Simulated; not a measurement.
# Cr2Pb4O10, a composed functional: a self-consistent calculation at fixed positions

Program: an electronic-structure code (development build), plane waves with its own PAW datasets. The cell matches entry 1530438 of the Crystallography Open Database, at 1.035 times its volume per atom.

## Input

Lengths are in Å, energies in eV and positions fractional. Keys for the starting density, mixing and convergence are left out.

```yaml
crystal:
  lattice:
    - [7.08927268, 2.87404313, 0.0]
    - [7.08927268, -2.87404313, 0.0]
    - [3.07960068, 0.0, -6.5355933]
  atoms:
    - { symbol: Cr, position: [0.1715, 0.1715, 0.347] }
    - { symbol: Cr, position: [0.8285, 0.8285, 0.653] }
    - { symbol: Pb, position: [0.5235, 0.5235, 0.734] }
    - { symbol: Pb, position: [0.4765, 0.4765, 0.266] }
    - { symbol: O, position: [0.4026, 0.9278, 0.2191] }
    - { symbol: O, position: [0.0722, 0.5974, 0.7809] }
    - { symbol: O, position: [0.5974, 0.0722, 0.7809] }
    - { symbol: O, position: [0.9278, 0.4026, 0.2191] }
    - { symbol: O, position: [0.2838, 0.2838, 0.3703] }
    - { symbol: O, position: [0.7162, 0.7162, 0.6297] }
    - { symbol: O, position: [0.25, 0.75, 0.0] }
    - { symbol: O, position: [0.75, 0.25, 0.0] }
    - { symbol: Pb, position: [0.1435, 0.1435, 0.8925] }
    - { symbol: Pb, position: [0.8565, 0.8565, 0.1075] }
    - { symbol: O, position: [0.0718, 0.0718, 0.5793] }
    - { symbol: O, position: [0.9282, 0.9282, 0.4207] }
kpoints:
  mp_grid: { grid: [4, 4, 3], shift: [0.5, 0.5, 0.5] }
magnetization:
  spin_polarized: false
scf:
  occupations: { method: methfessel_paxton, width: 0.2373 }
  lower_state_search: "off"
hamiltonian:
  pseudopotentials: { kind: paw }
  xc: { exchange: rpbe, correlation: lyp }
total_charge: 2
basis:
  ecutwfc: 420
```

## Result

- Free energy: -60104.8411 eV per cell, -3756.5526 eV per atom (its zero depends on the PAW datasets)
- Energy extrapolated to zero smearing: -60104.8384 eV per cell
- Valence electrons: 142
- k-points at the start of the run: 16
- Spin: not polarised

Electrons near each atom are the smooth valence density's integral over a sphere (radii in Å: Cr 1.40, Pb 1.40, O 0.95). The spheres may overlap, only waves up to 11 Å⁻¹ are summed, and the values aren't ionic charges.

| Atom | Electrons |
|---|---|
| Cr 1 | 16.36 |
| Cr 2 | 16.36 |
| Pb 3 | 11.72 |
| Pb 4 | 11.72 |
| O 5 | 5.60 |
| O 6 | 5.60 |
| O 7 | 5.60 |
| O 8 | 5.60 |
| O 9 | 5.63 |
| O 10 | 5.63 |
| O 11 | 5.58 |
| O 12 | 5.58 |
| Pb 13 | 11.69 |
| Pb 14 | 11.69 |
| O 15 | 5.59 |
| O 16 | 5.59 |

Long-wave Fourier components of the smooth valence density, as its integral over the cell times exp(-iG·r), in electrons:

| h k l | d, Å | Re | Im |
|---|---|---|---|
| 0 0 1 | 6.536 | -0.31 | 0.00 |
| 1 1 0 | 6.413 | 0.34 | 0.00 |
| 1 1 1 | 6.043 | 3.52 | 0.00 |
| 0 1 0 | 5.245 | 11.6 | 0.00 |
| 1 0 0 | 5.245 | 11.6 | 0.00 |
| 0 1 1 | 4.491 | -16.9 | 0.00 |
| 1 0 1 | 4.491 | -16.9 | 0.00 |
| 1 1 -1 | 3.833 | 19.1 | 0.00 |
| 0 1 -1 | 3.782 | 13.7 | 0.00 |
| 1 0 -1 | 3.782 | 13.7 | 0.00 |
| 1 1 2 | 3.597 | 23.6 | 0.00 |
| 1 2 1 | 3.583 | 3.68 | 0.00 |
| 2 1 1 | 3.583 | 3.68 | 0.00 |
| 2 2 1 | 3.536 | 31.8 | 0.00 |

This state isn't known to be the ground state.
